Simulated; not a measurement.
# Rh4O8Mg2, a composed functional: a self-consistent calculation at fixed positions

Program: an electronic-structure code (development build), plane waves with its own PAW datasets. The cell is a slab in vacuum. It was generated, and needn't be a real material.

## Input

Lengths are in Å, energies in eV and positions fractional. Keys for the starting density, mixing and convergence are left out.

```yaml
crystal:
  lattice:
    - [5.836269, 0.0, 0.0]
    - [2.916436, 5.049918, 0.0]
    - [0.0, 0.0, 20.74140859]
  atoms:
    - { symbol: Rh, position: [0.927828, 0.926058, 0.58209908] }
    - { symbol: Rh, position: [0.743863, 0.766154, 0.47130501] }
    - { symbol: Rh, position: [0.917361, 0.418409, 0.59019177] }
    - { symbol: Rh, position: [0.430203, 0.922771, 0.58618833] }
    - { symbol: O, position: [0.610052, 0.601981, 0.52852661] }
    - { symbol: O, position: [0.082592, 0.094777, 0.53160947] }
    - { symbol: O, position: [0.607337, 0.062979, 0.5271139] }
    - { symbol: O, position: [0.457279, 0.884706, 0.40980823] }
    - { symbol: O, position: [0.43247, 0.418719, 0.41271622] }
    - { symbol: O, position: [0.944962, 0.895346, 0.41730021] }
    - { symbol: O, position: [0.073587, 0.575048, 0.52866703] }
    - { symbol: O, position: [0.909807, 0.446111, 0.41504235] }
    - { symbol: Mg, position: [0.090305, 0.080365, 0.44568704] }
    - { symbol: Mg, position: [0.39031, 0.43816, 0.50077494] }
kpoints:
  mp_grid: { grid: [4, 4, 1], shift: [0.0, 0.0, 0.0] }
magnetization:
  spin_polarized: false
scf:
  occupations: { method: gaussian, width: 0.0899 }
  lower_state_search: "off"
hamiltonian:
  pseudopotentials: { kind: paw }
  xc: { exchange: r2scan, correlation: pbesol }
efield:
  axis: 3
  dipole_correction: true
  amplitude: -0.048
basis:
  ecutwfc: 500
```

## Result

- Free energy: -34090.1010 eV per cell, -2435.0072 eV per atom (its zero depends on the PAW datasets)
- Energy extrapolated to zero smearing: -34090.0728 eV per cell
- Valence electrons: 136
- k-points at the start of the run: 10
- Spin: not polarised

Electrons near each atom are the smooth valence density's integral over a sphere (radii in Å: Rh 1.40, O 0.95, Mg 1.40). The spheres may overlap, only waves up to 11 Å⁻¹ are summed, and the values aren't ionic charges.

| Atom | Electrons |
|---|---|
| Rh 1 | 16.37 |
| Rh 2 | 17.00 |
| Rh 3 | 16.25 |
| Rh 4 | 16.26 |
| O 5 | 5.78 |
| O 6 | 5.81 |
| O 7 | 5.82 |
| O 8 | 5.48 |
| O 9 | 5.32 |
| O 10 | 5.55 |
| O 11 | 5.82 |
| O 12 | 5.49 |
| Mg 13 | 10.57 |
| Mg 14 | 10.60 |

Long-wave Fourier components of the smooth valence density, as its integral over the cell times exp(-iG·r), in electrons:

| h k l | d, Å | Re | Im |
|---|---|---|---|
| 0 0 1 | 20.741 | -123 | 11.5 |
| 0 0 2 | 10.371 | 87.5 | -18.7 |
| 0 0 3 | 6.914 | -42.3 | 19.5 |
| 0 0 4 | 5.185 | 0.82 | -14.4 |
| 1 0 0 | 5.054 | 12.9 | 14.2 |
| 1 1 0 | 5.053 | -15.4 | -12.0 |
| 0 1 0 | 5.050 | 12.6 | 15.7 |
| 1 0 1 | 4.910 | -13.4 | -8.08 |
| 1 0 -1 | 4.910 | -8.37 | -17.6 |
| 1 1 1 | 4.909 | 18.6 | 6.35 |
| 1 1 -1 | 4.909 | 9.28 | 12.5 |
| 0 1 1 | 4.907 | -11.2 | -10.3 |
| 0 1 -1 | 4.907 | -10.2 | -18.7 |
| 1 0 2 | 4.543 | 9.25 | 1.92 |

This state isn't known to be the ground state.
